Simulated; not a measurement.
# Br2O2Sc2, r2SCAN: a self-consistent calculation at fixed positions

Program: an electronic-structure code (development build), plane waves with its own PAW datasets. The cell matches entry 2206575 of the Crystallography Open Database, at 1.045 times its volume per atom.

## Input

Lengths are in Å, energies in eV and positions fractional. Keys for the starting density, mixing and convergence are left out.

```yaml
crystal:
  lattice:
    - [3.603048, 0.0, 0.0]
    - [0.0, 4.012825, 0.0]
    - [0.0, 0.0, 8.828762]
  atoms:
    - { symbol: Br, position: [0.25, 0.25, 0.16758] }
    - { symbol: Br, position: [0.75, 0.75, 0.83242] }
    - { symbol: O, position: [0.75, 0.75, 0.4679] }
    - { symbol: O, position: [0.25, 0.25, 0.5321] }
    - { symbol: Sc, position: [0.75, 0.25, 0.39341] }
    - { symbol: Sc, position: [0.25, 0.75, 0.60659] }
kpoints:
  mp_grid: { grid: [5, 5, 2], shift: [0.5, 0.5, 0.5] }
magnetization:
  spin_polarized: false
scf:
  occupations: { method: fermi_dirac }
  lower_state_search: "off"
hamiltonian:
  pseudopotentials: { kind: paw }
  xc: r2scan
basis:
  ecutwfc: 500
```

## Result

- Free energy: -11017.1765 eV per cell, -1836.1961 eV per atom (its zero depends on the PAW datasets)
- Energy extrapolated to zero smearing: -11017.1765 eV per cell
- Valence electrons: 48
- k-points at the start of the run: 9
- Spin: not polarised

Electrons near each atom are the smooth valence density's integral over a sphere (radii in Å: Br 1.40, O 0.95, Sc 1.40). The spheres may overlap, only waves up to 11 Å⁻¹ are summed, and the values aren't ionic charges.

| Atom | Electrons |
|---|---|
| Br 1 | 6.13 |
| Br 2 | 6.13 |
| O 3 | 5.76 |
| O 4 | 5.76 |
| Sc 5 | 9.69 |
| Sc 6 | 9.69 |

Long-wave Fourier components of the smooth valence density, as the integral over the cell of the density times exp(-iG·r), in electrons:

| h k l | d, Å | Re | Im |
|---|---|---|---|
| 0 0 1 | 8.829 | -20.8 | 0.00 |
| 0 0 2 | 4.414 | 8.71 | 0.00 |
| 0 1 1 | 3.653 | -13.7 | 0.00 |
| 0 1 -1 | 3.653 | 13.7 | 0.00 |
| 1 0 1 | 3.336 | 4.24 | 0.00 |
| 1 0 -1 | 3.336 | -4.24 | 0.00 |
| 0 1 2 | 2.969 | 3.78 | 0.00 |
| 0 1 -2 | 2.969 | -3.78 | 0.00 |
| 0 0 3 | 2.943 | -7.84 | 0.00 |
| 1 0 2 | 2.791 | -19.1 | 0.00 |
| 1 0 -2 | 2.791 | 19.1 | 0.00 |
| 1 1 0 | 2.681 | -1.64 | 0.00 |
| 1 -1 0 | 2.681 | 1.64 | 0.00 |
| 1 1 1 | 2.565 | -2.49 | 0.00 |

This state isn't known to be the ground state.
